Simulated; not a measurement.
# Ni4Si2O8, PBE +U: a self-consistent calculation at fixed positions

Program: an electronic-structure code (development build), plane waves with its own PAW datasets. The cell matches entry 9005830 of the Crystallography Open Database, at 0.990 times its volume per atom.

## Input

Lengths are in Å, energies in eV and positions fractional. Keys for the starting density, mixing and convergence are left out.

```yaml
crystal:
  lattice:
    - [0.0, 4.03037759, 4.03037759]
    - [4.03037759, 0.0, 4.03037759]
    - [4.03037759, 4.03037759, 0.0]
  atoms:
    - { symbol: Ni, position: [0.625, 0.625, 0.625] }
    - { symbol: Ni, position: [0.125, 0.625, 0.625] }
    - { symbol: Ni, position: [0.625, 0.625, 0.125] }
    - { symbol: Ni, position: [0.625, 0.125, 0.625] }
    - { symbol: Si, position: [0.0, 0.0, 0.0] }
    - { symbol: Si, position: [0.25, 0.25, 0.25] }
    - { symbol: O, position: [0.3678, 0.3678, 0.3678] }
    - { symbol: O, position: [0.3534, 0.8822, 0.8822] }
    - { symbol: O, position: [0.3678, 0.3678, 0.8966] }
    - { symbol: O, position: [0.8822, 0.3534, 0.8822] }
    - { symbol: O, position: [0.8966, 0.3678, 0.3678] }
    - { symbol: O, position: [0.8822, 0.8822, 0.8822] }
    - { symbol: O, position: [0.3678, 0.8966, 0.3678] }
    - { symbol: O, position: [0.8822, 0.8822, 0.3534] }
kpoints:
  mp_grid: { grid: [4, 4, 4], shift: [0.0, 0.0, 0.0] }
magnetization:
  spin_polarized: true
scf:
  occupations: { method: methfessel_paxton, width: 0.2199 }
hamiltonian:
  pseudopotentials: { kind: paw }
  xc: pbe
  hubbard:
    projectors: all-electron-ortho-atomic
    sites: [{ species: Ni, l: d, u_eff: 6.13 }]
basis:
  ecutwfc: 420
```

## Result

- Free energy: -29167.1071 eV per cell, -2083.3648 eV per atom (its zero depends on the PAW datasets)
- Energy extrapolated to zero smearing: -29167.1071 eV per cell
- Valence electrons: 128
- k-points at the start of the run: 36 (the crystal's symmetry wasn't imposed)
- Spin: collinear
- Total spin moment of the cell: about -8.0 μB

Electrons near each atom are the smooth valence density's integral over a sphere (radii in Å: Ni 1.38, Si 1.40, O 0.95). The spheres may overlap, only waves up to 11 Å⁻¹ are summed, and the values aren't ionic charges. The spin moments are the program's own, from other spheres that don't overlap.

| Atom | Electrons | Spin moment, μB |
|---|---|---|
| Ni 1 | 17.57 | -1.71 |
| Ni 2 | 17.57 | -1.71 |
| Ni 3 | 17.57 | -1.71 |
| Ni 4 | 17.57 | -1.71 |
| Si 5 | 6.90 | -0.01 |
| Si 6 | 6.90 | -0.01 |
| O 7 | 5.88 | -0.10 |
| O 8 | 5.88 | -0.10 |
| O 9 | 5.88 | -0.10 |
| O 10 | 5.88 | -0.10 |
| O 11 | 5.88 | -0.10 |
| O 12 | 5.88 | -0.10 |
| O 13 | 5.88 | -0.10 |
| O 14 | 5.88 | -0.10 |

Long-wave Fourier components of the smooth valence density, as its integral over the cell times exp(-iG·r), in electrons:

| h k l | d, Å | Re | Im |
|---|---|---|---|
| 0 0 1 | 4.654 | -17.9 | 17.9 |
| 0 1 0 | 4.654 | -17.9 | 17.9 |
| 1 0 0 | 4.654 | -17.9 | 17.9 |
| 1 1 1 | 4.654 | -17.9 | -17.9 |
| 0 1 -1 | 2.850 | 1.76 | 0.00 |
| 1 0 -1 | 2.850 | 1.76 | 0.00 |
| 1 1 2 | 2.850 | 1.76 | 0.00 |
| 1 2 1 | 2.850 | 1.76 | 0.00 |
| 1 -1 0 | 2.850 | 1.76 | 0.00 |
| 2 1 1 | 2.850 | 1.76 | 0.00 |
| 0 1 2 | 2.430 | 17.9 | 17.9 |
| 0 2 1 | 2.430 | 17.9 | 17.9 |
| 1 0 2 | 2.430 | 17.9 | 17.9 |
| 1 1 -1 | 2.430 | 17.9 | -17.9 |

This state isn't known to be the ground state.
